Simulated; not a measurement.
# GaMn3C, a composed functional +U: a self-consistent calculation at fixed positions

Program: an electronic-structure code (development build), plane waves with its own PAW datasets. The cell is strained, with displaced atoms. It was generated, and needn't be a real material.

## Input

Lengths are in Å, energies in eV and positions fractional. Keys for the starting density, mixing and convergence are left out.

```yaml
crystal:
  lattice:
    - [3.959183, 0.001879, -0.000213]
    - [0.001879, 3.946575, 0.006]
    - [-0.000213, 0.006, 3.949152]
  atoms:
    - { symbol: Ga, position: [0.984735, 0.000755, 0.005073] }
    - { symbol: Mn, position: [0.015429, 0.496027, 0.509659] }
    - { symbol: Mn, position: [0.509652, 0.987741, 0.482552] }
    - { symbol: Mn, position: [0.498008, 0.482202, 0.996731] }
    - { symbol: C, position: [0.508114, 0.496436, 0.481722] }
kpoints:
  mp_grid: { grid: [5, 5, 5], shift: [0.0, 0.0, 0.0] }
magnetization:
  spin_polarized: false
scf:
  occupations: { method: fermi_dirac }
  lower_state_search: "off"
hamiltonian:
  pseudopotentials: { kind: paw }
  xc: { exchange: { rpbe: 0.57, slater: 0.43 }, correlation: lda }
  hubbard:
    projectors: all-electron-ortho-atomic
    sites: [{ species: Mn, l: d, u: 5.12, j: 0.77 }]
basis:
  ecutwfc: 420
```

## Result

- Free energy: -15684.9074 eV per cell, -3136.9815 eV per atom (its zero depends on the PAW datasets)
- Energy extrapolated to zero smearing: -15684.8604 eV per cell
- Valence electrons: 62
- k-points at the start of the run: 63
- Spin: not polarised

Electrons near each atom are the smooth valence density's integral over a sphere (radii in Å: Ga 1.40, Mn 1.40, C 1.06). The spheres may overlap, only waves up to 11 Å⁻¹ are summed, and the values aren't ionic charges.

| Atom | Electrons |
|---|---|
| Ga 1 | 12.05 |
| Mn 2 | 14.85 |
| Mn 3 | 14.90 |
| Mn 4 | 14.90 |
| C 5 | 4.14 |

Eigenvalues of the Hubbard occupation matrices (for one spin):

- Mn 2 3d: 0.28 0.49 0.49 0.74 0.94
- Mn 3 3d: 0.29 0.49 0.50 0.74 0.94
- Mn 4 3d: 0.28 0.49 0.50 0.74 0.94

Long-wave Fourier components of the smooth valence density, as its integral over the cell times exp(-iG·r), in electrons:

| h k l | d, Å | Re | Im |
|---|---|---|---|
| 1 0 0 | 3.959 | -4.68 | 0.55 |
| 0 0 1 | 3.949 | -4.49 | -1.01 |
| 0 1 0 | 3.947 | -4.54 | -0.83 |
| 1 1 0 | 2.796 | 0.84 | 2.54 |
| 1 0 -1 | 2.796 | 0.68 | -0.51 |
| 1 0 1 | 2.796 | 1.02 | 2.45 |
| 0 1 1 | 2.796 | 1.15 | -3.56 |
| 1 -1 0 | 2.794 | 0.99 | 2.33 |
| 0 1 -1 | 2.787 | 0.92 | 0.29 |
| 1 1 1 | 2.284 | 31.2 | 1.48 |
| 1 -1 -1 | 2.283 | 31.1 | -2.30 |
| 1 1 -1 | 2.280 | 31.3 | 1.16 |
| 1 -1 1 | 2.278 | 31.2 | -2.00 |
| 2 0 0 | 1.980 | 30.0 | -0.96 |

This state isn't known to be the ground state.
